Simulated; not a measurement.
# LiCaGd, revPBE: a self-consistent calculation at fixed positions

Program: an electronic-structure code (development build), plane waves with its own PAW datasets. The cell is a known structure type with other elements put in, at an estimated volume. It was generated, and needn't be a real material.

## Input

Lengths are in Å, energies in eV and positions fractional. Keys for the starting density, mixing and convergence are left out.

```yaml
crystal:
  lattice:
    - [0.0, 5.425419, 0.0]
    - [5.425419, 0.0, 0.0]
    - [2.712709, 2.712709, -5.710613]
  atoms:
    - { symbol: Li, position: [0.0, 0.0, 0.0] }
    - { symbol: Ca, position: [0.25, 0.75, 0.5] }
    - { symbol: Gd, position: [0.5, 0.5, 0.0] }
kpoints:
  mp_grid: { grid: [4, 4, 3], shift: [0.5, 0.5, 0.0] }
magnetization:
  spin_polarized: false
scf:
  occupations: { method: methfessel_paxton, width: 0.0139 }
  lower_state_search: "off"
hamiltonian:
  pseudopotentials: { kind: paw }
  xc: revpbe
basis:
  ecutwfc: 420
```

## Result

- Free energy: -11356.2918 eV per cell, -3785.4306 eV per atom (its zero depends on the PAW datasets)
- Energy extrapolated to zero smearing: -11356.2917 eV per cell
- Valence electrons: 31
- k-points at the start of the run: 16
- Spin: not polarised

Electrons near each atom are the smooth valence density's integral over a sphere (radii in Å: Li 1.40, Ca 1.40, Gd 1.40). The spheres may overlap, only waves up to 11 Å⁻¹ are summed, and the values aren't ionic charges.

| Atom | Electrons |
|---|---|
| Li 1 | 2.34 |
| Ca 2 | 8.25 |
| Gd 3 | 15.73 |

Long-wave Fourier components of the smooth valence density, as its integral over the cell times exp(-iG·r), in electrons:

| h k l | d, Å | Re | Im |
|---|---|---|---|
| 0 0 1 | 5.711 | 9.40 | 0.00 |
| 0 1 0 | 4.901 | -11.7 | 7.45 |
| 0 1 1 | 4.901 | -11.7 | -7.44 |
| 1 0 0 | 4.901 | -11.7 | -7.45 |
| 1 0 1 | 4.901 | -11.7 | 7.44 |
| 1 1 1 | 3.836 | 7.87 | 0.00 |
| 1 -1 0 | 3.836 | 7.86 | 0.00 |
| 1 1 2 | 3.184 | 18.7 | 0.00 |
| 1 1 0 | 3.184 | 18.7 | 0.00 |
| 1 -1 1 | 3.184 | 18.7 | 0.00 |
| 1 -1 -1 | 3.184 | 18.7 | 0.00 |
| 0 1 2 | 3.116 | -9.17 | 5.55 |
| 1 0 2 | 3.116 | -9.17 | -5.55 |
| 0 1 -1 | 3.116 | -9.16 | -5.55 |

A later search on this cell and these settings reached a state 1.1 meV per atom lower, so the state above isn't the ground state.
